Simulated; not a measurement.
# F6CdSn, a composed functional: a self-consistent calculation at fixed positions

Program: an electronic-structure code (development build), plane waves with its own PAW datasets. The cell is strained, with displaced atoms. It was generated, and needn't be a real material.

## Input

Lengths are in Å, energies in eV and positions fractional. Keys for the starting density, mixing and convergence are left out.

```yaml
crystal:
  lattice:
    - [5.332264, -0.006092, -0.011447]
    - [-2.671408, 4.60351, 0.036225]
    - [-0.006764, -3.035338, 4.788604]
  atoms:
    - { symbol: F, position: [0.422907, 0.231189, 0.250205] }
    - { symbol: F, position: [0.025603, 0.430487, 0.247272] }
    - { symbol: F, position: [0.818612, 0.843913, 0.255566] }
    - { symbol: F, position: [0.58857, 0.78527, 0.754655] }
    - { symbol: F, position: [0.980237, 0.549283, 0.737096] }
    - { symbol: F, position: [0.209069, 0.186229, 0.759026] }
    - { symbol: Cd, position: [0.488684, 0.989197, 0.490165] }
    - { symbol: Sn, position: [0.012786, 0.018374, 0.007877] }
kpoints:
  mp_grid: { grid: [3, 3, 2], shift: [0, 0, 0] }
magnetization:
  spin_polarized: false
scf:
  occupations: { method: fermi_dirac, width: 0.0117 }
hamiltonian:
  pseudopotentials: { kind: paw }
  xc:
    exchange: pbe
    correlation: pbe
    exx: { coeff: 0.484, omega: 0.292 }
basis:
  ecutwfc: 420
```

## Result

The hybrid ran on the mesh above. Its free energy and density were then corrected to a 4×5×4 mesh, by adding the change that a PBE run showed between the two meshes.

- Free energy: -19143.1841 eV per cell, -2392.8980 eV per atom (its zero depends on the PAW datasets)
- Valence electrons: 76
- k-points at the start of the run: 10
- Spin: not polarised

Electrons near each atom are the smooth valence density's integral over a sphere (radii in Å: F 0.96, Cd 1.40, Sn 1.40). The spheres may overlap, only waves up to 11 Å⁻¹ are summed, and the values aren't ionic charges.

| Atom | Electrons |
|---|---|
| F 1 | 6.77 |
| F 2 | 6.79 |
| F 3 | 6.76 |
| F 4 | 6.75 |
| F 5 | 6.72 |
| F 6 | 6.76 |
| Cd 7 | 18.22 |
| Sn 8 | 12.43 |

Long-wave Fourier components of the smooth valence density, as its integral over the cell times exp(-iG·r), in electrons:

| h k l | d, Å | Re | Im |
|---|---|---|---|
| 0 0 1 | 4.809 | -6.09 | -1.52 |
| 1 -1 0 | 4.411 | -0.02 | 1.37 |
| 1 0 0 | 4.394 | -0.07 | -2.13 |
| 0 1 -1 | 4.366 | 0.51 | -0.57 |
| 0 1 0 | 3.902 | 21.1 | -1.44 |
| 1 0 -1 | 3.879 | 20.4 | 0.10 |
| 1 -1 1 | 3.871 | 21.5 | 0.54 |
| 1 -1 -1 | 2.857 | 24.3 | 0.79 |
| 1 0 1 | 2.844 | 23.2 | -0.39 |
| 0 1 -2 | 2.820 | 23.4 | -1.14 |
| 2 -1 0 | 2.666 | 5.59 | 1.42 |
| 1 -2 1 | 2.661 | 5.30 | 1.14 |
| 1 1 -1 | 2.656 | 6.51 | 1.51 |
| 0 1 1 | 2.459 | -9.22 | -3.57 |

This state isn't known to be the ground state.
